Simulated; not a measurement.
# P3Ag3Ca3, PBE: a self-consistent calculation at fixed positions

Program: an electronic-structure code (development build), plane waves with its own PAW datasets. The cell is a crystal's, with a point defect. It was generated, and needn't be a real material.

## Input

Lengths are in Å, energies in eV and positions fractional. Keys for the starting density, mixing and convergence are left out.

```yaml
crystal:
  lattice:
    - [7.181829, 0.000203, -0.206642]
    - [-3.590739, 6.004787, 0.125898]
    - [-0.122431, 0.015446, 4.236569]
  atoms:
    - { symbol: P, position: [0.330823, 0.67833, 0.992539] }
    - { symbol: P, position: [0.666634, 0.306904, 0.00124] }
    - { symbol: Ag, position: [0.246306, 0.956436, 0.987805] }
    - { symbol: Ca, position: [0.767231, 0.780693, 0.998236] }
    - { symbol: Ag, position: [0.026476, 0.269909, 0.953444] }
    - { symbol: Ag, position: [0.611679, 0.018034, 0.516556] }
    - { symbol: Ca, position: [0.423431, 0.429495, 0.508886] }
    - { symbol: Ca, position: [0.043758, 0.595187, 0.549925] }
    - { symbol: P, position: [0.007192, 0.018891, 0.483944] }
kpoints:
  mp_grid: { grid: [3, 3, 4], shift: [0.0, 0.0, 0.5] }
magnetization:
  spin_polarized: false
scf:
  occupations: { method: fermi_dirac }
  lower_state_search: "off"
hamiltonian:
  pseudopotentials: { kind: paw }
  xc: pbe
basis:
  ecutwfc: 420
```

## Result

- Free energy: -30493.5750 eV per cell, -3388.1750 eV per atom (its zero depends on the PAW datasets)
- Energy extrapolated to zero smearing: -30493.5727 eV per cell
- Valence electrons: 102
- k-points at the start of the run: 18
- Spin: not polarised

Electrons near each atom are the smooth valence density's integral over a sphere (radii in Å: P 1.39, Ag 1.40, Ca 1.40). The spheres may overlap, only waves up to 11 Å⁻¹ are summed, and the values aren't ionic charges.

| Atom | Electrons |
|---|---|
| P 1 | 4.73 |
| P 2 | 4.38 |
| Ag 3 | 18.18 |
| Ca 4 | 8.67 |
| Ag 5 | 18.17 |
| Ag 6 | 17.95 |
| Ca 7 | 8.48 |
| Ca 8 | 8.61 |
| P 9 | 4.51 |

Long-wave Fourier components of the smooth valence density, as the integral over the cell of the density times exp(-iG·r), in electrons:

| h k l | d, Å | Re | Im |
|---|---|---|---|
| 1 0 0 | 6.159 | 5.80 | -6.88 |
| 1 -1 0 | 6.157 | -9.88 | 8.83 |
| 0 1 0 | 6.005 | 19.1 | -5.52 |
| 0 0 1 | 4.231 | 11.1 | 9.70 |
| 2 -1 0 | 3.586 | -11.2 | 6.24 |
| 1 -1 -1 | 3.577 | 12.4 | -2.63 |
| 1 0 -1 | 3.564 | 18.3 | -18.4 |
| 1 1 0 | 3.496 | -8.51 | -4.78 |
| 1 -2 0 | 3.495 | -26.2 | -5.30 |
| 0 1 1 | 3.471 | 8.05 | -2.40 |
| 0 1 -1 | 3.447 | 2.68 | -1.86 |
| 1 0 1 | 3.416 | 21.2 | -9.84 |
| 1 -1 1 | 3.404 | 5.84 | -8.60 |
| 2 0 0 | 3.080 | 3.94 | -14.7 |

This state isn't known to be the ground state.
